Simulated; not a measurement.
# Pd5Ce, a composed functional: a self-consistent calculation at fixed positions

Program: an electronic-structure code (development build), plane waves with its own PAW datasets. The cell is a known structure type with other elements put in, at an estimated volume. It was generated, and needn't be a real material.

## Input

Lengths are in Å, energies in eV and positions fractional. Keys for the starting density, mixing and convergence are left out.

```yaml
crystal:
  lattice:
    - [5.25985286, 0.0, 0.0]
    - [-2.62992694, 4.55516806, 0.0]
    - [0.0, 0.0, 4.31560779]
  atoms:
    - { symbol: Pd, position: [0.3333, 0.6667, 0.0] }
    - { symbol: Pd, position: [0.6666, 0.3333, 0.0] }
    - { symbol: Ce, position: [0.0, 0.0, 0.0] }
    - { symbol: Pd, position: [0.5, 0.0, 0.5] }
    - { symbol: Pd, position: [0.5, 0.5, 0.5] }
    - { symbol: Pd, position: [0.0, 0.5, 0.5] }
kpoints:
  mp_grid: { grid: [4, 4, 4], shift: [0.0, 0.0, 0.0] }
magnetization:
  spin_polarized: false
scf:
  occupations: { method: fermi_dirac }
  lower_state_search: standard
hamiltonian:
  pseudopotentials: { kind: paw }
  xc: { exchange: r2scan, correlation: pbesol }
basis:
  ecutwfc: 500
```

## Result

- Free energy: -41573.1363 eV per cell, -6928.8561 eV per atom (its zero depends on the PAW datasets)
- Energy extrapolated to zero smearing: -41572.9979 eV per cell
- Valence electrons: 102
- k-points at the start of the run: 21
- Spin: not polarised

Electrons near each atom are the smooth valence density's integral over a sphere (radii in Å: Pd 1.40, Ce 1.40). The spheres may overlap, only waves up to 11 Å⁻¹ are summed, and the values aren't ionic charges.

| Atom | Electrons |
|---|---|
| Pd 1 | 17.55 |
| Pd 2 | 17.55 |
| Ce 3 | 9.24 |
| Pd 4 | 17.57 |
| Pd 5 | 17.56 |
| Pd 6 | 17.56 |

Long-wave Fourier components of the smooth valence density, as the integral over the cell of the density times exp(-iG·r), in electrons:

| h k l | d, Å | Re | Im |
|---|---|---|---|
| 0 1 0 | 4.555 | -22.1 | 0.00 |
| 1 0 0 | 4.555 | -22.1 | 0.00 |
| 1 -1 0 | 4.555 | -22.1 | 0.00 |
| 0 0 1 | 4.316 | -7.22 | 0.00 |
| 0 1 1 | 3.133 | 4.85 | 0.00 |
| 0 1 -1 | 3.133 | 4.85 | 0.00 |
| 1 0 1 | 3.133 | 4.84 | 0.00 |
| 1 0 -1 | 3.133 | 4.84 | 0.00 |
| 1 -1 1 | 3.133 | 4.84 | 0.00 |
| 1 -1 -1 | 3.133 | 4.84 | 0.00 |
| 1 1 0 | 2.630 | 13.7 | 0.01 |
| 1 -2 0 | 2.630 | 13.7 | 0.01 |
| 2 -1 0 | 2.630 | 13.7 | 0.01 |
| 0 2 0 | 2.278 | 20.0 | 0.00 |

This state isn't known to be the ground state. Spin polarisation was switched off, and a magnetic state may lie much lower.
